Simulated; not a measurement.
# RhC6N6, r2SCAN: a self-consistent calculation at fixed positions

Program: an electronic-structure code (development build), plane waves with its own PAW datasets. The system is an isolated atom, molecule or cluster in a periodic box.

## Input

Lengths are in Å, energies in eV and positions fractional. Keys for the starting density, mixing and convergence are left out.

```yaml
crystal:
  lattice:
    - [13.466114, 0.0, 0.0]
    - [0.0, 13.242299, 0.0]
    - [0.0, 0.0, 13.536643]
  atoms:
    - { symbol: Rh, position: [0.501910289, 0.495667555, 0.499901488] }
    - { symbol: C, position: [0.390209522, 0.39416213, 0.476169554] }
    - { symbol: "N", position: [0.326724764, 0.332246915, 0.465368487] }
    - { symbol: C, position: [0.564796637, 0.403796661, 0.600334301] }
    - { symbol: "N", position: [0.609282854, 0.348367365, 0.659025867] }
    - { symbol: C, position: [0.615263087, 0.610168474, 0.52211976] }
    - { symbol: "N", position: [0.673275236, 0.667753085, 0.529597322] }
    - { symbol: C, position: [0.431722903, 0.598209157, 0.396580261] }
    - { symbol: "N", position: [0.397208469, 0.649731713, 0.341681274] }
    - { symbol: C, position: [0.423702462, 0.571505663, 0.615500936] }
    - { symbol: "N", position: [0.378520998, 0.604611339, 0.67497755] }
    - { symbol: C, position: [0.579996004, 0.431175519, 0.385284355] }
    - { symbol: "N", position: [0.62958851, 0.394011492, 0.32502245] }
kpoints:
  mp_grid: { grid: [1, 1, 1], shift: [0.0, 0.0, 0.0] }
magnetization:
  spin_polarized: false
scf:
  occupations: { method: fermi_dirac }
  lower_state_search: "off"
hamiltonian:
  pseudopotentials: { kind: paw }
  xc: r2scan
basis:
  ecutwfc: 500
```

## Result

- Free energy: -10216.2152 eV per cell, -785.8627 eV per atom (its zero depends on the PAW datasets)
- Energy extrapolated to zero smearing: -10215.9133 eV per cell
- Valence electrons: 71
- k-points at the start of the run: 1
- Spin: not polarised

Electrons near each atom are the smooth valence density's integral over a sphere (radii in Å: Rh 1.40, C 1.06, N 1.02). The spheres may overlap, only waves up to 11 Å⁻¹ are summed, and the values aren't ionic charges.

| Atom | Electrons |
|---|---|
| Rh 1 | 16.53 |
| C 2 | 4.44 |
| N 3 | 5.07 |
| C 4 | 4.30 |
| N 5 | 4.95 |
| C 6 | 4.79 |
| N 7 | 5.35 |
| C 8 | 4.73 |
| N 9 | 5.31 |
| C 10 | 4.78 |
| N 11 | 5.34 |
| C 12 | 4.55 |
| N 13 | 5.15 |

Long-wave Fourier components of the smooth valence density, as its integral over the cell times exp(-iG·r), in electrons:

| h k l | d, Å | Re | Im |
|---|---|---|---|
| 0 0 1 | 13.537 | -55.4 | -0.27 |
| 1 0 0 | 13.466 | -55.2 | 0.61 |
| 0 1 0 | 13.242 | -53.9 | -0.20 |
| 1 0 1 | 9.547 | 42.6 | -0.42 |
| 1 0 -1 | 9.547 | 44.2 | -0.59 |
| 0 1 1 | 9.466 | 42.0 | 0.38 |
| 0 1 -1 | 9.466 | 43.3 | 0.03 |
| 1 1 0 | 9.442 | 45.6 | -0.32 |
| 1 -1 0 | 9.442 | 41.9 | -0.50 |
| 1 1 1 | 7.744 | -33.7 | 0.16 |
| 1 1 -1 | 7.744 | -30.1 | 0.13 |
| 1 -1 1 | 7.744 | -38.9 | 0.50 |
| 1 -1 -1 | 7.744 | -37.9 | 0.65 |
| 0 0 2 | 6.768 | 23.9 | 0.44 |

This state isn't known to be the ground state.
